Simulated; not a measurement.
# Co3S2Sn2, CAM-B3LYP: a self-consistent calculation at fixed positions

Program: an electronic-structure code (development build), plane waves with its own PAW datasets. The cell matches entry 1528948 of the Crystallography Open Database, at 1.028 times its volume per atom.

## Input

Lengths are in Å, energies in eV and positions fractional. Keys for the starting density, mixing and convergence are left out.

```yaml
crystal:
  lattice:
    - [2.703029, 4.681778, 0.0]
    - [-2.703029, 4.681778, 0.0]
    - [0.0, -3.121182, 4.415542]
  atoms:
    - { symbol: Co, position: [0.0, 0.0, 0.5] }
    - { symbol: Co, position: [0.5, 0.0, 0.5] }
    - { symbol: Co, position: [0.0, 0.5, 0.5] }
    - { symbol: S, position: [0.283, 0.283, 0.849] }
    - { symbol: S, position: [0.717, 0.717, 0.151] }
    - { symbol: Sn, position: [0.5, 0.5, 0.5] }
    - { symbol: Sn, position: [0.0, 0.0, 0.0] }
kpoints:
  mp_grid: { grid: [2, 2, 2], shift: [0, 0, 0] }
magnetization:
  spin_polarized: false
scf:
  occupations: { method: fermi_dirac }
hamiltonian:
  pseudopotentials: { kind: paw }
  xc: cam_b3lyp
basis:
  ecutwfc: 420
```

## Result

The hybrid ran on the mesh above. Its free energy and density were then corrected to a 4×4×4 mesh, by adding the change that a BLYP run showed between the two meshes.

- Free energy: -29302.2851 eV per cell, -4186.0407 eV per atom (its zero depends on the PAW datasets)
- Valence electrons: 91
- k-points at the start of the run: 4
- Spin: not polarised

Electrons near each atom are the smooth valence density's integral over a sphere (radii in Å: Co 1.39, S 1.32, Sn 1.40). The spheres may overlap, only waves up to 11 Å⁻¹ are summed, and the values aren't ionic charges.

| Atom | Electrons |
|---|---|
| Co 1 | 17.19 |
| Co 2 | 17.19 |
| Co 3 | 17.19 |
| S 4 | 5.61 |
| S 5 | 5.61 |
| Sn 6 | 12.29 |
| Sn 7 | 12.22 |

Long-wave Fourier components of the smooth valence density, as its integral over the cell times exp(-iG·r), in electrons:

| h k l | d, Å | Re | Im |
|---|---|---|---|
| 0 0 1 | 4.415 | -39.4 | 0.00 |
| 0 1 0 | 4.414 | 13.0 | 0.00 |
| 1 0 0 | 4.414 | 13.0 | 0.00 |
| 1 1 -1 | 4.414 | 13.0 | 0.00 |
| 0 1 -1 | 3.823 | -1.26 | 0.00 |
| 1 0 -1 | 3.823 | -1.26 | 0.00 |
| 1 1 0 | 3.823 | -1.26 | 0.00 |
| 0 1 1 | 2.704 | 5.64 | 0.00 |
| 1 0 1 | 2.704 | 5.64 | 0.00 |
| 1 1 -2 | 2.704 | 5.64 | 0.00 |
| 1 2 -1 | 2.703 | 7.07 | 0.00 |
| 1 -1 0 | 2.703 | 7.07 | 0.00 |
| 2 1 -1 | 2.703 | 7.07 | 0.00 |
| 0 1 -2 | 2.306 | 7.99 | 0.00 |

This state isn't known to be the ground state.
